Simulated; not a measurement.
# Lu4Pd4Pb2, r2SCAN: a self-consistent calculation at fixed positions

Program: an electronic-structure code (development build), plane waves with its own PAW datasets. The cell is a slab in vacuum. It was generated, and needn't be a real material.

## Input

Lengths are in Å, energies in eV and positions fractional. Keys for the starting density, mixing and convergence are left out.

```yaml
crystal:
  lattice:
    - [7.855562, 0.0, 0.0]
    - [-0.009082, 7.852104, 0.0]
    - [0.0, 0.0, 19.06739643]
  atoms:
    - { symbol: Lu, position: [0.133702, 0.648582, 0.44691501] }
    - { symbol: Lu, position: [0.317873, 0.168307, 0.45567464] }
    - { symbol: Lu, position: [0.846473, 0.329519, 0.44578713] }
    - { symbol: Lu, position: [0.67436, 0.829421, 0.45288471] }
    - { symbol: Pd, position: [0.369875, 0.869313, 0.55421287] }
    - { symbol: Pd, position: [0.107115, 0.355472, 0.53966052] }
    - { symbol: Pd, position: [0.618146, 0.141713, 0.54859304] }
    - { symbol: Pd, position: [0.844349, 0.619545, 0.54569219] }
    - { symbol: Pb, position: [0.007188, 0.996516, 0.54478043] }
    - { symbol: Pb, position: [0.492474, 0.486235, 0.54043609] }
kpoints:
  mp_grid: { grid: [3, 3, 1], shift: [0.0, 0.0, 0.0] }
magnetization:
  spin_polarized: false
scf:
  occupations: { method: fermi_dirac, width: 0.0897 }
  lower_state_search: "off"
hamiltonian:
  pseudopotentials: { kind: paw }
  xc: r2scan
efield:
  axis: 3
  dipole_correction: true
basis:
  ecutwfc: 500
```

## Result

- Free energy: -110756.1381 eV per cell, -11075.6138 eV per atom (its zero depends on the PAW datasets)
- Energy extrapolated to zero smearing: -110756.0183 eV per cell
- Valence electrons: 200
- k-points at the start of the run: 5
- Spin: not polarised

Electrons near each atom are the smooth valence density's integral over a sphere (radii in Å: Lu 1.40, Pd 1.40, Pb 1.40). The spheres may overlap, only waves up to 11 Å⁻¹ are summed, and the values aren't ionic charges.

| Atom | Electrons |
|---|---|
| Lu 1 | 22.63 |
| Lu 2 | 22.70 |
| Lu 3 | 22.69 |
| Lu 4 | 22.64 |
| Pd 5 | 17.10 |
| Pd 6 | 17.28 |
| Pd 7 | 17.15 |
| Pd 8 | 17.21 |
| Pb 9 | 11.98 |
| Pb 10 | 11.98 |

Long-wave Fourier components of the smooth valence density, as its integral over the cell times exp(-iG·r), in electrons:

| h k l | d, Å | Re | Im |
|---|---|---|---|
| 0 0 1 | 19.067 | -188 | -2.20 |
| 0 0 2 | 9.534 | 157 | 3.80 |
| 1 0 0 | 7.856 | 7.21 | 2.71 |
| 0 1 0 | 7.852 | -3.06 | -4.92 |
| 1 0 1 | 7.263 | -6.12 | -7.53 |
| 1 0 -1 | 7.263 | -7.23 | 2.67 |
| 0 1 1 | 7.261 | 2.65 | 8.21 |
| 0 1 -1 | 7.261 | 3.20 | 1.74 |
| 0 0 3 | 6.356 | -111 | -4.72 |
| 1 0 2 | 6.063 | 4.37 | 10.6 |
| 1 0 -2 | 6.063 | 6.11 | -7.32 |
| 0 1 2 | 6.061 | -2.20 | -10.5 |
| 0 1 -2 | 6.061 | -2.96 | 0.38 |
| 1 -1 0 | 5.557 | -24.2 | -2.61 |

This state isn't known to be the ground state.
